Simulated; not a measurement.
# Li4Se2, r2SCAN: a self-consistent calculation at fixed positions

Program: an electronic-structure code (development build), plane waves with its own PAW datasets. The cell is a known structure type with other elements put in, at an estimated volume, with no exact symmetry. It was generated, and needn't be a real material.

## Input

Lengths are in Å, energies in eV and positions fractional. Keys for the starting density, mixing and convergence are left out.

```yaml
crystal:
  lattice:
    - [-5.7756204, 2.94051254, 2.85980523]
    - [2.89006626, 0.01434434, 2.84997302]
    - [2.85848436, 2.83593365, 0.04592722]
  atoms:
    - { symbol: Li, position: [0.131509, 0.332353, 0.437087] }
    - { symbol: Li, position: [0.639291, 0.956548, 0.870403] }
    - { symbol: Li, position: [0.374455, 0.089858, 0.156137] }
    - { symbol: Li, position: [0.85053, 0.572376, 0.698999] }
    - { symbol: Se, position: [0.013726, 0.031837, 0.97578] }
    - { symbol: Se, position: [0.495234, 0.427792, 0.559768] }
kpoints:
  mp_grid: { grid: [3, 5, 5], shift: [0.0, 0.5, 0.5] }
magnetization:
  spin_polarized: false
scf:
  occupations: { method: fermi_dirac }
  lower_state_search: "off"
hamiltonian:
  pseudopotentials: { kind: paw }
  xc: r2scan
basis:
  ecutwfc: 500
```

## Result

- Free energy: -11784.0830 eV per cell, -1964.0138 eV per atom (its zero depends on the PAW datasets)
- Energy extrapolated to zero smearing: -11784.0830 eV per cell
- Valence electrons: 44
- k-points at the start of the run: 38
- Spin: not polarised

Electrons near each atom are the smooth valence density's integral over a sphere (radii in Å: Li 1.40, Se 1.40). The spheres may overlap, only waves up to 11 Å⁻¹ are summed, and the values aren't ionic charges.

| Atom | Electrons |
|---|---|
| Li 1 | 3.21 |
| Li 2 | 3.27 |
| Li 3 | 3.08 |
| Li 4 | 3.01 |
| Se 5 | 15.29 |
| Se 6 | 15.33 |

Long-wave Fourier components of the smooth valence density, as its integral over the cell times exp(-iG·r), in electrons:

| h k l | d, Å | Re | Im |
|---|---|---|---|
| 1 0 0 | 6.682 | -0.23 | -1.39 |
| 1 -1 -1 | 3.467 | -0.90 | -0.04 |
| 0 1 0 | 3.418 | 1.79 | -9.04 |
| 0 0 1 | 3.406 | 0.69 | 7.15 |
| 2 0 0 | 3.341 | 22.2 | -1.38 |
| 0 1 1 | 3.321 | 24.4 | 0.15 |
| 1 -1 0 | 3.297 | 21.2 | -3.70 |
| 1 0 -1 | 3.249 | 22.9 | 2.08 |
| 2 -1 -1 | 2.881 | 14.3 | -2.91 |
| 1 0 1 | 2.857 | 13.6 | -1.13 |
| 1 1 0 | 2.840 | 12.9 | 1.31 |
| 1 1 1 | 2.645 | -0.37 | -1.74 |
| 2 -1 0 | 2.643 | 1.89 | 3.56 |
| 2 0 -1 | 2.599 | 0.00 | -5.79 |

This state isn't known to be the ground state.
